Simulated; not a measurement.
# Gd3B6Co9, PBE: a self-consistent calculation at fixed positions

Program: an electronic-structure code (development build), plane waves with its own PAW datasets. The cell is a slab in vacuum. It was generated, and needn't be a real material.

## Input

Lengths are in Å, energies in eV and positions fractional. Keys for the starting density, mixing and convergence are left out.

```yaml
crystal:
  lattice:
    - [3.025101, 0.0, 0.0]
    - [-0.018806, 5.02096, 0.0]
    - [0.0, 0.0, 21.705604]
  atoms:
    - { symbol: Gd, position: [0.996199, 0.212184, 0.083011] }
    - { symbol: Gd, position: [0.988286, 0.706128, 0.283654] }
    - { symbol: Gd, position: [0.991997, 0.207857, 0.481768] }
    - { symbol: B, position: [0.996755, 0.696856, 0.15106] }
    - { symbol: B, position: [0.981849, 0.19519, 0.348132] }
    - { symbol: B, position: [0.973069, 0.710775, 0.546919] }
    - { symbol: B, position: [0.998655, 0.709728, 0.019243] }
    - { symbol: B, position: [0.999091, 0.210221, 0.21615] }
    - { symbol: B, position: [0.990502, 0.713717, 0.416158] }
    - { symbol: Co, position: [0.49939, 0.960817, 0.184556] }
    - { symbol: Co, position: [0.505834, 0.455289, 0.384915] }
    - { symbol: Co, position: [0.504895, 0.954459, 0.579747] }
    - { symbol: Co, position: [0.502848, 0.71117, 0.085196] }
    - { symbol: Co, position: [0.497443, 0.211846, 0.283893] }
    - { symbol: Co, position: [0.490696, 0.719798, 0.482907] }
    - { symbol: Co, position: [0.495725, 0.458753, 0.186209] }
    - { symbol: Co, position: [0.503424, 0.968566, 0.382332] }
    - { symbol: Co, position: [0.485246, 0.460448, 0.584533] }
kpoints:
  mp_grid: { grid: [6, 4, 1], shift: [0.5, 0.0, 0.0] }
magnetization:
  spin_polarized: false
scf:
  occupations: { method: fermi_dirac }
  lower_state_search: "off"
hamiltonian:
  pseudopotentials: { kind: paw }
  xc: pbe
basis:
  ecutwfc: 420
```

## Result

- Free energy: -75048.0271 eV per cell, -4169.3348 eV per atom (its zero depends on the PAW datasets)
- Energy extrapolated to zero smearing: -75046.6736 eV per cell
- Valence electrons: 225
- k-points at the start of the run: 12
- Spin: not polarised

Electrons near each atom are the smooth valence density's integral over a sphere (radii in Å: Gd 1.40, B 1.15, Co 1.39). The spheres may overlap, only waves up to 11 Å⁻¹ are summed, and the values aren't ionic charges.

| Atom | Electrons |
|---|---|
| Gd 1 | 15.96 |
| Gd 2 | 15.98 |
| Gd 3 | 15.99 |
| B 4 | 2.98 |
| B 5 | 3.07 |
| B 6 | 3.02 |
| B 7 | 2.36 |
| B 8 | 3.01 |
| B 9 | 2.98 |
| Co 10 | 17.33 |
| Co 11 | 17.29 |
| Co 12 | 16.77 |
| Co 13 | 17.22 |
| Co 14 | 17.41 |
| Co 15 | 17.40 |
| Co 16 | 17.45 |
| Co 17 | 17.45 |
| Co 18 | 16.60 |

Long-wave Fourier components of the smooth valence density, as its integral over the cell times exp(-iG·r), in electrons:

| h k l | d, Å | Re | Im |
|---|---|---|---|
| 0 0 1 | 21.706 | -54.8 | -101 |
| 0 0 2 | 10.853 | 18.5 | -28.5 |
| 0 0 3 | 7.235 | -24.7 | -0.61 |
| 0 0 4 | 5.426 | -14.9 | -24.8 |
| 0 1 0 | 5.021 | -0.53 | 4.39 |
| 0 1 1 | 4.892 | -4.24 | -0.48 |
| 0 1 -1 | 4.892 | 1.41 | 1.20 |
| 0 1 2 | 4.557 | 5.29 | 11.6 |
| 0 1 -2 | 4.557 | -5.93 | 7.10 |
| 0 0 5 | 4.341 | 7.86 | 4.01 |
| 0 1 3 | 4.125 | 3.09 | -5.16 |
| 0 1 -3 | 4.125 | -4.17 | -5.50 |
| 0 1 4 | 3.685 | 1.93 | -0.26 |
| 0 1 -4 | 3.685 | 0.48 | 1.48 |

This state isn't known to be the ground state.
